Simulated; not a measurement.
# Rb2H6B6, a composed functional: a self-consistent calculation at fixed positions

Program: an electronic-structure code (development build), plane waves with its own PAW datasets. The cell is a known structure type with other elements put in, at an estimated volume. It was generated, and needn't be a real material.

## Input

Lengths are in Å, energies in eV and positions fractional. Keys for the starting density, mixing and convergence are left out.

```yaml
crystal:
  lattice:
    - [0.0, 4.712454, 4.712454]
    - [4.712454, 0.0, 4.712454]
    - [4.712454, 4.712454, 0.0]
  atoms:
    - { symbol: Rb, position: [0.25, 0.25, 0.25] }
    - { symbol: Rb, position: [0.75, 0.75, 0.75] }
    - { symbol: H, position: [0.7565, 0.2435, 0.2435] }
    - { symbol: H, position: [0.2435, 0.7565, 0.2435] }
    - { symbol: H, position: [0.2435, 0.7565, 0.7565] }
    - { symbol: H, position: [0.7565, 0.2435, 0.7565] }
    - { symbol: H, position: [0.2435, 0.2435, 0.7565] }
    - { symbol: H, position: [0.7565, 0.7565, 0.2435] }
    - { symbol: B, position: [0.8726, 0.1274, 0.1274] }
    - { symbol: B, position: [0.1274, 0.8726, 0.1274] }
    - { symbol: B, position: [0.1274, 0.8726, 0.8726] }
    - { symbol: B, position: [0.8726, 0.1274, 0.8726] }
    - { symbol: B, position: [0.1274, 0.1274, 0.8726] }
    - { symbol: B, position: [0.8726, 0.8726, 0.1274] }
kpoints:
  mp_grid: { grid: [4, 4, 4], shift: [0.0, 0.0, 0.0] }
magnetization:
  spin_polarized: false
scf:
  occupations: { method: fermi_dirac }
  lower_state_search: "off"
hamiltonian:
  pseudopotentials: { kind: paw }
  xc:
    exchange: { pbe: { weight: 1.0, kappa: 0.616, mu: 0.1978 } }
    correlation: pbesol
basis:
  ecutwfc: 420
```

## Result

- Free energy: -7546.7362 eV per cell, -539.0526 eV per atom (its zero depends on the PAW datasets)
- Energy extrapolated to zero smearing: -7546.7362 eV per cell
- Valence electrons: 42
- k-points at the start of the run: 8
- Spin: not polarised

Electrons near each atom are the smooth valence density's integral over a sphere (radii in Å: Rb 1.40, H 0.66, B 1.15). The spheres may overlap, only waves up to 11 Å⁻¹ are summed, and the values aren't ionic charges.

| Atom | Electrons |
|---|---|
| Rb 1 | 7.43 |
| Rb 2 | 7.43 |
| H 3 | 0.86 |
| H 4 | 0.86 |
| H 5 | 0.86 |
| H 6 | 0.86 |
| H 7 | 0.86 |
| H 8 | 0.86 |
| B 9 | 3.83 |
| B 10 | 3.83 |
| B 11 | 3.83 |
| B 12 | 3.83 |
| B 13 | 3.83 |
| B 14 | 3.83 |

Long-wave Fourier components of the smooth valence density, as its integral over the cell times exp(-iG·r), in electrons:

| h k l | d, Å | Re | Im |
|---|---|---|---|
| 0 0 1 | 5.441 | 10.4 | 0.00 |
| 0 1 0 | 5.441 | 10.4 | 0.00 |
| 1 0 0 | 5.441 | 10.4 | 0.00 |
| 1 1 1 | 5.441 | 10.4 | 0.00 |
| 0 1 1 | 4.713 | -1.81 | 0.00 |
| 1 0 1 | 4.713 | -1.81 | 0.00 |
| 1 1 0 | 4.713 | -1.81 | 0.00 |
| 0 1 -1 | 3.332 | 11.0 | 0.00 |
| 1 0 -1 | 3.332 | 11.0 | 0.00 |
| 1 1 2 | 3.332 | 11.0 | 0.00 |
| 1 2 1 | 3.332 | 11.0 | 0.00 |
| 1 -1 0 | 3.332 | 11.0 | 0.00 |
| 2 1 1 | 3.332 | 11.0 | 0.00 |
| 0 1 2 | 2.842 | 1.60 | 0.00 |

This state isn't known to be the ground state.
